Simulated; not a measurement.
# Rh6Mn3Sn3, PBE: a self-consistent calculation at fixed positions

Program: an electronic-structure code (development build), plane waves with its own PAW datasets. The cell is a slab in vacuum. It was generated, and needn't be a real material.

## Input

Lengths are in Å, energies in eV and positions fractional. Keys for the starting density, mixing and convergence are left out.

```yaml
crystal:
  lattice:
    - [4.472614, 0.0, 0.0]
    - [0.057427, -4.464305, 0.0]
    - [0.0, 0.0, 20.338783]
  atoms:
    - { symbol: Rh, position: [0.046005, 0.326896, 0.117361] }
    - { symbol: Rh, position: [0.61907, 0.838799, 0.270808] }
    - { symbol: Rh, position: [0.214147, 0.389396, 0.425422] }
    - { symbol: Rh, position: [0.661626, 0.900237, 0.127351] }
    - { symbol: Rh, position: [0.165819, 0.357378, 0.259884] }
    - { symbol: Rh, position: [0.6406, 0.828269, 0.42549] }
    - { symbol: Mn, position: [0.200268, 0.838097, 0.034628] }
    - { symbol: Mn, position: [0.667415, 0.335753, 0.187462] }
    - { symbol: Mn, position: [0.123147, 0.786127, 0.356869] }
    - { symbol: Sn, position: [0.589908, 0.315369, 0.042857] }
    - { symbol: Sn, position: [0.110406, 0.853467, 0.184652] }
    - { symbol: Sn, position: [0.610419, 0.330331, 0.362091] }
kpoints:
  mp_grid: { grid: [4, 4, 1], shift: [0.0, 0.5, 0.0] }
magnetization:
  spin_polarized: false
scf:
  occupations: { method: methfessel_paxton, width: 0.2663 }
  lower_state_search: "off"
hamiltonian:
  pseudopotentials: { kind: paw }
  xc: pbe
basis:
  ecutwfc: 420
```

## Result

- Free energy: -68176.9550 eV per cell, -5681.4129 eV per atom (its zero depends on the PAW datasets)
- Energy extrapolated to zero smearing: -68176.9175 eV per cell
- Valence electrons: 189
- k-points at the start of the run: 8
- Spin: not polarised

Electrons near each atom are the smooth valence density's integral over a sphere (radii in Å: Rh 1.40, Mn 1.40, Sn 1.40). The spheres may overlap, only waves up to 11 Å⁻¹ are summed, and the values aren't ionic charges.

| Atom | Electrons |
|---|---|
| Rh 1 | 16.60 |
| Rh 2 | 16.10 |
| Rh 3 | 16.42 |
| Rh 4 | 16.66 |
| Rh 5 | 16.17 |
| Rh 6 | 16.17 |
| Mn 7 | 14.04 |
| Mn 8 | 14.88 |
| Mn 9 | 14.45 |
| Sn 10 | 12.36 |
| Sn 11 | 12.69 |
| Sn 12 | 12.70 |

Long-wave Fourier components of the smooth valence density, as its integral over the cell times exp(-iG·r), in electrons:

| h k l | d, Å | Re | Im |
|---|---|---|---|
| 0 0 1 | 20.339 | 11.7 | -127 |
| 0 0 2 | 10.169 | -11.7 | -5.70 |
| 0 0 3 | 6.780 | 1.19 | -44.0 |
| 0 0 4 | 5.085 | -20.2 | 9.75 |
| 1 0 0 | 4.472 | -5.37 | -1.57 |
| 0 1 0 | 4.464 | -0.67 | 1.57 |
| 1 0 1 | 4.368 | 9.11 | 4.50 |
| 1 0 -1 | 4.368 | 3.21 | 2.58 |
| 0 1 1 | 4.361 | 10.1 | -7.53 |
| 0 1 -1 | 4.361 | 10.2 | -9.41 |
| 1 0 2 | 4.094 | 6.21 | -17.1 |
| 1 0 -2 | 4.094 | -16.0 | 2.06 |
| 0 1 2 | 4.088 | -11.7 | -7.98 |
| 0 1 -2 | 4.088 | 13.5 | 11.8 |

This state isn't known to be the ground state.
